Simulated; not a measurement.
# Mg2Sb2Eu, PBE: a self-consistent calculation at fixed positions

Program: an electronic-structure code (development build), plane waves with its own PAW datasets. The cell matches entry 7222675 of the Crystallography Open Database, at 1.029 times its volume per atom.

## Input

Lengths are in Å, energies in eV and positions fractional. Keys for the starting density, mixing and convergence are left out.

```yaml
crystal:
  lattice:
    - [4.740198, 0.0, 0.0]
    - [-2.370099, 4.105133, 0.0]
    - [0.0, 0.0, 7.798358]
  atoms:
    - { symbol: Mg, position: [0.3333, 0.6667, 0.6308] }
    - { symbol: Mg, position: [0.6667, 0.3333, 0.3692] }
    - { symbol: Sb, position: [0.6667, 0.3333, 0.7471] }
    - { symbol: Sb, position: [0.3333, 0.6667, 0.2529] }
    - { symbol: Eu, position: [0.0, 0.0, 0.0] }
kpoints:
  mp_grid: { grid: [5, 5, 3], shift: [0.0, 0.0, 0.0] }
magnetization:
  spin_polarized: false
scf:
  occupations: { method: fermi_dirac }
  lower_state_search: "off"
hamiltonian:
  pseudopotentials: { kind: paw }
  xc: pbe
basis:
  ecutwfc: 420
```

## Result

- Free energy: -25579.8458 eV per cell, -5115.9692 eV per atom (its zero depends on the PAW datasets)
- Energy extrapolated to zero smearing: -25579.3644 eV per cell
- Valence electrons: 67
- k-points at the start of the run: 24
- Spin: not polarised

Electrons near each atom are the smooth valence density's integral over a sphere (radii in Å: Mg 1.40, Sb 1.40, Eu 1.40). The spheres may overlap, only waves up to 11 Å⁻¹ are summed, and the values aren't ionic charges.

| Atom | Electrons |
|---|---|
| Mg 1 | 8.86 |
| Mg 2 | 8.86 |
| Sb 3 | 13.24 |
| Sb 4 | 13.24 |
| Eu 5 | 14.68 |

Long-wave Fourier components of the smooth valence density, as its integral over the cell times exp(-iG·r), in electrons:

| h k l | d, Å | Re | Im |
|---|---|---|---|
| 0 0 1 | 7.798 | 2.12 | 0.00 |
| 1 0 0 | 4.105 | -7.02 | 0.00 |
| 0 1 0 | 4.105 | -7.02 | 0.00 |
| 1 -1 0 | 4.105 | -7.05 | 0.00 |
| 0 0 2 | 3.899 | -11.0 | 0.00 |
| 1 0 1 | 3.633 | 8.36 | 0.00 |
| 1 0 -1 | 3.633 | 24.7 | 0.00 |
| 0 1 1 | 3.633 | 24.7 | 0.00 |
| 0 1 -1 | 3.633 | 8.36 | 0.00 |
| 1 -1 1 | 3.633 | 24.7 | 0.00 |
| 1 -1 -1 | 3.633 | 8.37 | 0.00 |
| 0 1 2 | 2.827 | 29.4 | 0.00 |
| 0 1 -2 | 2.827 | 6.78 | 0.00 |
| 1 0 2 | 2.827 | 6.78 | 0.00 |

This state isn't known to be the ground state.
